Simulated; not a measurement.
# Ti2O4, r2SCAN with spin-orbit coupling: a self-consistent calculation at fixed positions

Program: an electronic-structure code (development build), plane waves with its own PAW datasets. The cell is strained, with displaced atoms. It was generated, and needn't be a real material.

## Input

Lengths are in Å, energies in eV and positions fractional. Keys for the starting density, mixing and convergence are left out.

```yaml
crystal:
  lattice:
    - [-1.85384674, 1.85619253, 4.66516467]
    - [1.85990124, -1.85870096, 4.66856823]
    - [1.8550412, 1.85989542, -4.66616171]
  atoms:
    - { symbol: Ti, position: [0.01121758, 0.98293791, 0.99688546], spin: 1, spin_axis: [0.34643, 0.34733, -0.8714] }
    - { symbol: Ti, position: [0.74412325, 0.25351097, 0.49713081], spin: 1, spin_axis: [0.34643, 0.34733, -0.8714] }
    - { symbol: O, position: [0.18462169, 0.18894146, 0.01272237] }
    - { symbol: O, position: [0.94794852, 0.45124026, 0.54488698] }
    - { symbol: O, position: [0.54807044, 0.06644031, 0.47529074] }
    - { symbol: O, position: [0.83743468, 0.82843387, 0.01795455] }
kpoints:
  mp_grid: { grid: [5, 5, 7], shift: [0.5, 0.0, 0.0] }
magnetization:
  noncollinear: true
  spin_orbit: true
scf:
  occupations: { method: cold, width: 0.0914 }
hamiltonian:
  pseudopotentials: { kind: paw_fr }
  xc: r2scan
basis:
  ecutwfc: 500
```

## Result

- Free energy: -7285.2606 eV per cell, -1214.2101 eV per atom (its zero depends on the PAW datasets)
- Energy extrapolated to zero smearing: -7285.2606 eV per cell
- Valence electrons: 48
- k-points at the start of the run: 175
- Spin: spinor wavefunctions, with every site's spin moment under 0.01 μB

Electrons near each atom are the smooth valence density's integral over a sphere (radii in Å: Ti 1.40, O 0.95). The spheres may overlap, only waves up to 11 Å⁻¹ are summed, and the values aren't ionic charges.

| Atom | Electrons |
|---|---|
| Ti 1 | 13.61 |
| Ti 2 | 13.34 |
| O 3 | 5.97 |
| O 4 | 6.03 |
| O 5 | 5.99 |
| O 6 | 6.03 |

Long-wave Fourier components of the smooth valence density, as its integral over the cell times exp(-iG·r), in electrons:

| h k l | d, Å | Re | Im |
|---|---|---|---|
| 1 1 -1 | 4.667 | 0.06 | 0.50 |
| 0 1 -1 | 3.453 | 12.2 | 14.1 |
| 0 1 0 | 3.453 | 11.6 | -10.7 |
| 1 0 0 | 3.452 | 12.1 | 10.0 |
| 1 0 -1 | 3.450 | 12.8 | -13.5 |
| 0 0 1 | 2.628 | 0.18 | -0.28 |
| 1 -1 0 | 2.626 | -0.06 | -2.21 |
| 1 2 -1 | 2.387 | -1.73 | -0.08 |
| 1 2 -2 | 2.386 | -2.05 | 2.29 |
| 2 1 -1 | 2.385 | -1.67 | 1.72 |
| 2 1 -2 | 2.384 | -1.00 | -2.11 |
| 2 2 -2 | 2.333 | 8.01 | 0.19 |
| 1 1 0 | 2.291 | 1.21 | 1.09 |
| 0 2 -1 | 2.290 | 2.14 | 1.03 |

This state isn't known to be the ground state.
